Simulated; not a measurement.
# Cl4Cd2, PBE: a self-consistent calculation at fixed positions

Program: an electronic-structure code (development build), plane waves with its own PAW datasets. The cell is a known structure type with other elements put in, at an estimated volume. It was generated, and needn't be a real material.

## Input

Lengths are in Å, energies in eV and positions fractional. Keys for the starting density, mixing and convergence are left out.

```yaml
crystal:
  lattice:
    - [0.0, 0.0, 5.643167]
    - [5.705785, 0.0, 0.0]
    - [2.852892, 5.29391, -2.821583]
  atoms:
    - { symbol: Cl, position: [0.11171, 0.09529, 0.22342] }
    - { symbol: Cl, position: [0.88829, 0.90471, 0.77658] }
    - { symbol: Cl, position: [0.38829, 0.31871, 0.77658] }
    - { symbol: Cl, position: [0.61171, 0.68129, 0.22342] }
    - { symbol: Cd, position: [0.25, 0.0, 0.0] }
    - { symbol: Cd, position: [0.75, 0.0, 0.0] }
kpoints:
  mp_grid: { grid: [4, 4, 4], shift: [0.0, 0.0, 0.5] }
magnetization:
  spin_polarized: false
scf:
  occupations: { method: gaussian, width: 0.0155 }
  lower_state_search: "off"
hamiltonian:
  pseudopotentials: { kind: paw }
  xc: pbe
basis:
  ecutwfc: 420
```

## Result

- Free energy: -20827.8881 eV per cell, -3471.3147 eV per atom (its zero depends on the PAW datasets)
- Energy extrapolated to zero smearing: -20827.8881 eV per cell
- Valence electrons: 68
- k-points at the start of the run: 17
- Spin: not polarised

Electrons near each atom are the smooth valence density's integral over a sphere (radii in Å: Cl 1.28, Cd 1.40). The spheres may overlap, only waves up to 11 Å⁻¹ are summed, and the values aren't ionic charges.

| Atom | Electrons |
|---|---|
| Cl 1 | 6.52 |
| Cl 2 | 6.52 |
| Cl 3 | 6.52 |
| Cl 4 | 6.52 |
| Cd 5 | 19.64 |
| Cd 6 | 19.64 |

Long-wave Fourier components of the smooth valence density, as its integral over the cell times exp(-iG·r), in electrons:

| h k l | d, Å | Re | Im |
|---|---|---|---|
| 0 0 1 | 5.294 | 38.1 | 0.00 |
| 0 1 0 | 5.023 | 38.4 | 0.00 |
| 0 1 1 | 5.023 | 38.4 | 0.00 |
| 1 1 -1 | 3.198 | 14.6 | 0.00 |
| 1 -1 -2 | 3.198 | -14.6 | 0.00 |
| 1 1 1 | 3.198 | -14.6 | 0.00 |
| 1 -1 0 | 3.198 | 14.6 | 0.00 |
| 0 1 2 | 3.002 | 24.9 | 0.00 |
| 0 1 -1 | 3.002 | 24.9 | 0.00 |
| 0 2 1 | 2.853 | 15.0 | 0.00 |
| 2 0 -1 | 2.822 | -12.8 | 0.00 |
| 0 0 2 | 2.647 | 13.9 | 0.00 |
| 0 2 0 | 2.511 | 22.0 | 0.00 |
| 0 2 2 | 2.511 | 22.0 | 0.00 |

This state isn't known to be the ground state.
